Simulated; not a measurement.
# F2Pb, r2SCAN: a self-consistent calculation at fixed positions

Program: an electronic-structure code (development build), plane waves with its own PAW datasets. The cell matches entry 1530196 of the Crystallography Open Database, at 0.990 times its volume per atom.

## Input

Lengths are in Å, energies in eV and positions fractional. Keys for the starting density, mixing and convergence are left out.

```yaml
crystal:
  lattice:
    - [0.0, 2.99112632, 2.99112632]
    - [2.99112632, 0.0, 2.99112632]
    - [2.99112632, 2.99112632, 0.0]
  atoms:
    - { symbol: F, position: [0.25, 0.25, 0.25] }
    - { symbol: F, position: [0.75, 0.75, 0.75] }
    - { symbol: Pb, position: [0.0, 0.0, 0.0] }
kpoints:
  mp_grid: { grid: [5, 5, 5], shift: [0.0, 0.0, 0.0] }
magnetization:
  spin_polarized: false
scf:
  occupations: { method: gaussian, width: 0.0148 }
  lower_state_search: "off"
hamiltonian:
  pseudopotentials: { kind: paw }
  xc: r2scan
basis:
  ecutwfc: 500
```

## Result

- Free energy: -13542.2264 eV per cell, -4514.0755 eV per atom (its zero depends on the PAW datasets)
- Energy extrapolated to zero smearing: -13542.2264 eV per cell
- Valence electrons: 28
- k-points at the start of the run: 10
- Spin: not polarised

Electrons near each atom are the smooth valence density's integral over a sphere (radii in Å: F 0.96, Pb 1.40). The spheres may overlap, only waves up to 11 Å⁻¹ are summed, and the values aren't ionic charges.

| Atom | Electrons |
|---|---|
| F 1 | 6.70 |
| F 2 | 6.70 |
| Pb 3 | 11.70 |

Long-wave Fourier components of the smooth valence density, as its integral over the cell times exp(-iG·r), in electrons:

| h k l | d, Å | Re | Im |
|---|---|---|---|
| 0 1 0 | 3.454 | 8.47 | 0.00 |
| 1 0 0 | 3.454 | 8.47 | 0.00 |
| 0 0 1 | 3.454 | 8.47 | 0.00 |
| 1 1 1 | 3.454 | 8.47 | 0.00 |
| 0 1 1 | 2.991 | -3.65 | 0.00 |
| 1 0 1 | 2.991 | -3.65 | 0.00 |
| 1 1 0 | 2.991 | -3.65 | 0.00 |
| 1 -1 0 | 2.115 | 13.3 | 0.00 |
| 0 1 -1 | 2.115 | 13.3 | 0.00 |
| 1 0 -1 | 2.115 | 13.3 | 0.00 |
| 1 2 1 | 2.115 | 13.3 | 0.00 |
| 2 1 1 | 2.115 | 13.3 | 0.00 |
| 1 1 2 | 2.115 | 13.3 | 0.00 |
| 1 -1 1 | 1.804 | 3.57 | 0.00 |

This state isn't known to be the ground state.
